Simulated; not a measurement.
# AuZn2Cu, r2SCAN: a self-consistent calculation at fixed positions

Program: an electronic-structure code (development build), plane waves with its own PAW datasets. The cell is a slab in vacuum. It was generated, and needn't be a real material.

## Input

Lengths are in Å, energies in eV and positions fractional. Keys for the starting density, mixing and convergence are left out.

```yaml
crystal:
  lattice:
    - [4.327487, 0.0, 0.0]
    - [0.370016, 4.56259, 0.0]
    - [0.0, 0.0, 18.64206129]
  atoms:
    - { symbol: Au, position: [0.123055, 0.888988, 0.46267859] }
    - { symbol: Zn, position: [0.623372, 0.862587, 0.53947779] }
    - { symbol: Zn, position: [0.093109, 0.352419, 0.54404184] }
    - { symbol: Cu, position: [0.619939, 0.367637, 0.45595816] }
kpoints:
  mp_grid: { grid: [4, 4, 1], shift: [0.5, 0.5, 0.0] }
magnetization:
  spin_polarized: false
scf:
  occupations: { method: fermi_dirac }
  lower_state_search: "off"
hamiltonian:
  pseudopotentials: { kind: paw }
  xc: r2scan
efield:
  axis: 3
  dipole_correction: true
  amplitude: 0.035
basis:
  ecutwfc: 500
```

## Result

- Free energy: -26443.0731 eV per cell, -6610.7683 eV per atom (its zero depends on the PAW datasets)
- Energy extrapolated to zero smearing: -26443.0495 eV per cell
- Valence electrons: 62
- k-points at the start of the run: 8
- Spin: not polarised

Electrons near each atom are the smooth valence density's integral over a sphere (radii in Å: Au 1.40, Zn 1.40, Cu 1.40). The spheres may overlap, only waves up to 11 Å⁻¹ are summed, and the values aren't ionic charges.

| Atom | Electrons |
|---|---|
| Au 1 | 17.81 |
| Zn 2 | 11.04 |
| Zn 3 | 10.99 |
| Cu 4 | 18.10 |

Long-wave Fourier components of the smooth valence density, as its integral over the cell times exp(-iG·r), in electrons:

| h k l | d, Å | Re | Im |
|---|---|---|---|
| 0 0 1 | 18.642 | -59.2 | -3.37 |
| 0 0 2 | 9.321 | 51.5 | 6.36 |
| 0 0 3 | 6.214 | -40.1 | -8.61 |
| 0 0 4 | 4.660 | 26.8 | 9.92 |
| 0 1 0 | 4.563 | 0.95 | -2.94 |
| 0 1 1 | 4.432 | -1.78 | 3.01 |
| 0 1 -1 | 4.432 | -0.24 | 2.41 |
| 1 0 0 | 4.313 | -0.16 | 2.34 |
| 1 0 1 | 4.202 | 0.62 | -0.92 |
| 1 0 -1 | 4.202 | -0.29 | -3.55 |
| 0 1 2 | 4.098 | 2.70 | -2.69 |
| 0 1 -2 | 4.098 | -0.34 | -1.41 |
| 1 0 2 | 3.914 | -1.02 | -0.56 |
| 1 0 -2 | 3.914 | 0.72 | 4.41 |

This state isn't known to be the ground state.
